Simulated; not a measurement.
# SbP2O8Ag, r2SCAN +U: a self-consistent calculation at fixed positions

Program: an electronic-structure code (development build), plane waves with its own PAW datasets. The cell is a known structure type with other elements put in, then strained and with its atoms displaced. It was generated, and needn't be a real material.

## Input

Lengths are in Å, energies in eV and positions fractional. Keys for the starting density, mixing and convergence are left out.

```yaml
crystal:
  lattice:
    - [4.626524, -0.018968, -0.042088]
    - [-2.329689, 3.936267, 0.028806]
    - [-0.080484, 0.017139, 8.851504]
  atoms:
    - { symbol: Sb, position: [0.001484, 0.994954, 0.499038] }
    - { symbol: P, position: [0.334106, 0.663712, 0.687067] }
    - { symbol: P, position: [0.672069, 0.334655, 0.314751] }
    - { symbol: O, position: [0.334406, 0.667524, 0.851453] }
    - { symbol: O, position: [0.663623, 0.331433, 0.151392] }
    - { symbol: O, position: [0.348821, 0.064819, 0.37227] }
    - { symbol: O, position: [0.94399, 0.297275, 0.371677] }
    - { symbol: O, position: [0.716039, 0.652668, 0.375112] }
    - { symbol: O, position: [0.65249, 0.94362, 0.622227] }
    - { symbol: O, position: [0.054625, 0.706885, 0.624148] }
    - { symbol: O, position: [0.294032, 0.351091, 0.62589] }
    - { symbol: Ag, position: [0.004619, 0.998696, 0.001291] }
kpoints:
  mp_grid: { grid: [5, 5, 2], shift: [0.0, 0.0, 0.0] }
magnetization:
  spin_polarized: false
scf:
  occupations: { method: gaussian, width: 0.0336 }
  lower_state_search: "off"
hamiltonian:
  pseudopotentials: { kind: paw }
  xc: r2scan
  hubbard:
    projectors: all-electron-ortho-atomic
    sites:
      - { species: Ag, l: d, u_eff: 4.68 }
      - { species: O, l: p, u_eff: 2.88 }
basis:
  ecutwfc: 500
```

## Result

- Free energy: -20160.6199 eV per cell, -1680.0517 eV per atom (its zero depends on the PAW datasets)
- Energy extrapolated to zero smearing: -20160.6199 eV per cell
- Valence electrons: 92
- k-points at the start of the run: 26
- Spin: not polarised

Electrons near each atom are the smooth valence density's integral over a sphere (radii in Å: Sb 1.40, P 1.39, O 0.95, Ag 1.40). The spheres may overlap, only waves up to 11 Å⁻¹ are summed, and the values aren't ionic charges.

| Atom | Electrons |
|---|---|
| Sb 1 | 15.04 |
| P 2 | 11.15 |
| P 3 | 11.69 |
| O 4 | 5.97 |
| O 5 | 5.99 |
| O 6 | 6.20 |
| O 7 | 6.21 |
| O 8 | 6.23 |
| O 9 | 6.16 |
| O 10 | 6.18 |
| O 11 | 6.20 |
| Ag 12 | 17.60 |

Eigenvalues of the Hubbard occupation matrices (for one spin):

- O 4 2p: 0.81 0.89 0.89
- O 5 2p: 0.82 0.89 0.89
- O 6 2p: 0.78 0.92 0.93
- O 7 2p: 0.79 0.91 0.93
- O 8 2p: 0.78 0.92 0.93
- O 9 2p: 0.78 0.92 0.93
- O 10 2p: 0.78 0.91 0.93
- O 11 2p: 0.78 0.91 0.93
- Ag 12 4d: 1.00 1.00 1.00 1.00 1.00

Long-wave Fourier components of the smooth valence density, as its integral over the cell times exp(-iG·r), in electrons:

| h k l | d, Å | Re | Im |
|---|---|---|---|
| 0 0 1 | 8.850 | -16.7 | -0.51 |
| 0 0 2 | 4.425 | 19.1 | -0.03 |
| 1 -1 0 | 4.000 | 18.6 | -1.31 |
| 1 0 0 | 3.971 | 18.6 | -0.34 |
| 0 1 0 | 3.927 | 18.1 | 0.25 |
| 1 -1 -1 | 3.670 | 15.7 | 0.11 |
| 1 0 -1 | 3.642 | -12.7 | -0.26 |
| 1 -1 1 | 3.621 | -12.8 | 0.16 |
| 1 0 1 | 3.605 | 15.1 | -0.99 |
| 0 1 1 | 3.594 | -12.3 | -0.37 |
| 0 1 -1 | 3.584 | 15.8 | 0.01 |
| 1 -1 -2 | 2.994 | 24.7 | -0.43 |
| 1 0 -2 | 2.976 | 22.3 | -0.52 |
| 0 0 3 | 2.950 | 17.3 | 0.25 |

This state isn't known to be the ground state.
